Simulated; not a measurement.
# S4Pt2Ni2, PBE: a self-consistent calculation at fixed positions

Program: an electronic-structure code (development build), plane waves with its own PAW datasets. The cell is a known structure type with other elements put in, at an estimated volume. It was generated, and needn't be a real material.

## Input

Lengths are in Å, energies in eV and positions fractional. Keys for the starting density, mixing and convergence are left out.

```yaml
crystal:
  lattice:
    - [2.94354741, 4.7168617, 0.0]
    - [2.94354741, -4.7168617, 0.0]
    - [0.0, 0.0, -4.8811047]
  atoms:
    - { symbol: S, position: [0.33, 0.17, 0.75] }
    - { symbol: S, position: [0.67, 0.83, 0.25] }
    - { symbol: S, position: [0.17, 0.33, 0.25] }
    - { symbol: S, position: [0.83, 0.67, 0.75] }
    - { symbol: Pt, position: [0.345, 0.655, 0.75] }
    - { symbol: Pt, position: [0.655, 0.345, 0.25] }
    - { symbol: Ni, position: [0.0, 0.0, 0.0] }
    - { symbol: Ni, position: [0.0, 0.0, 0.5] }
kpoints:
  mp_grid: { grid: [4, 4, 4], shift: [0.5, 0.5, 0.5] }
magnetization:
  spin_polarized: false
scf:
  occupations: { method: cold, width: 0.0334 }
  lower_state_search: "off"
hamiltonian:
  pseudopotentials: { kind: paw }
  xc: pbe
basis:
  ecutwfc: 420
```

## Result

- Free energy: -40329.8497 eV per cell, -5041.2312 eV per atom (its zero depends on the PAW datasets)
- Energy extrapolated to zero smearing: -40329.8492 eV per cell
- Valence electrons: 96
- k-points at the start of the run: 12
- Spin: not polarised

Electrons near each atom are the smooth valence density's integral over a sphere (radii in Å: S 1.32, Pt 1.40, Ni 1.38). The spheres may overlap, only waves up to 11 Å⁻¹ are summed, and the values aren't ionic charges.

| Atom | Electrons |
|---|---|
| S 1 | 5.59 |
| S 2 | 5.59 |
| S 3 | 5.59 |
| S 4 | 5.59 |
| Pt 5 | 16.62 |
| Pt 6 | 16.62 |
| Ni 7 | 18.89 |
| Ni 8 | 18.89 |

Long-wave Fourier components of the smooth valence density, as its integral over the cell times exp(-iG·r), in electrons:

| h k l | d, Å | Re | Im |
|---|---|---|---|
| 0 1 0 | 4.994 | 15.5 | 0.00 |
| 1 0 0 | 4.994 | 15.5 | 0.00 |
| 1 -1 0 | 4.717 | 30.1 | 0.00 |
| 0 1 1 | 3.491 | -20.2 | 0.00 |
| 0 1 -1 | 3.491 | 20.2 | 0.00 |
| 1 0 1 | 3.491 | 20.2 | 0.00 |
| 1 0 -1 | 3.491 | -20.2 | 0.00 |
| 1 -1 1 | 3.392 | -12.0 | 0.00 |
| 1 -1 -1 | 3.392 | 12.0 | 0.00 |
| 1 1 0 | 2.943 | 38.3 | 0.00 |
| 1 -2 0 | 2.774 | 45.7 | 0.00 |
| 2 -1 0 | 2.774 | 45.7 | 0.00 |
| 0 2 0 | 2.497 | 14.3 | 0.00 |
| 2 0 0 | 2.497 | 14.3 | 0.00 |

This state isn't known to be the ground state.
